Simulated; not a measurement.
# NiCl2, PBE0: a self-consistent calculation at fixed positions

Program: an electronic-structure code (development build), plane waves with its own PAW datasets. The cell is a known structure type with other elements put in, then strained and with its atoms displaced. It was generated, and needn't be a real material.

## Input

Lengths are in Å, energies in eV and positions fractional. Keys for the starting density, mixing and convergence are left out.

```yaml
crystal:
  lattice:
    - [1.734585, 3.039385, -0.014119]
    - [-1.695164, 3.016625, -0.002989]
    - [-0.018418, -0.016345, 5.732134]
  atoms:
    - { symbol: Ni, position: [0.995544, 0.988732, 0.982177] }
    - { symbol: Cl, position: [0.313966, 0.351655, 0.252479] }
    - { symbol: Cl, position: [0.805633, 0.498204, 0.732243] }
kpoints:
  mp_grid: { grid: [4, 4, 2], shift: [0, 0, 0] }
magnetization:
  spin_polarized: false
scf:
  occupations: { method: fermi_dirac }
hamiltonian:
  pseudopotentials: { kind: paw }
  xc: pbe0
basis:
  ecutwfc: 420
```

## Result

The hybrid ran on the mesh above. Its free energy and density were then corrected to a 6×6×3 mesh, by adding the change that a PBE run showed between the two meshes.

- Free energy: -7999.8705 eV per cell, -2666.6235 eV per atom (its zero depends on the PAW datasets)
- Valence electrons: 32
- k-points at the start of the run: 20
- Spin: not polarised

Electrons near each atom are the smooth valence density's integral over a sphere (radii in Å: Ni 1.38, Cl 1.28). The spheres may overlap, only waves up to 11 Å⁻¹ are summed, and the values aren't ionic charges.

| Atom | Electrons |
|---|---|
| Ni 1 | 17.32 |
| Cl 2 | 6.19 |
| Cl 3 | 6.29 |

Long-wave Fourier components of the smooth valence density, as its integral over the cell times exp(-iG·r), in electrons:

| h k l | d, Å | Re | Im |
|---|---|---|---|
| 0 0 1 | 5.732 | 15.5 | 1.77 |
| 1 1 0 | 3.028 | 10.6 | 1.02 |
| 1 0 0 | 3.001 | 13.3 | 0.42 |
| 0 1 0 | 2.967 | 7.90 | -1.90 |
| 0 0 2 | 2.866 | 6.43 | 2.35 |
| 1 1 -1 | 2.683 | 7.61 | -0.43 |
| 1 1 1 | 2.671 | 17.8 | 3.44 |
| 1 0 -1 | 2.668 | 17.8 | -3.39 |
| 1 0 1 | 2.650 | 7.20 | 3.65 |
| 0 1 1 | 2.638 | 10.5 | 1.18 |
| 0 1 -1 | 2.632 | 15.2 | 0.61 |
| 1 1 -2 | 2.087 | 12.5 | -1.36 |
| 1 0 -2 | 2.081 | 10.4 | -2.03 |
| 1 1 2 | 2.076 | 11.3 | 3.66 |

This state isn't known to be the ground state.
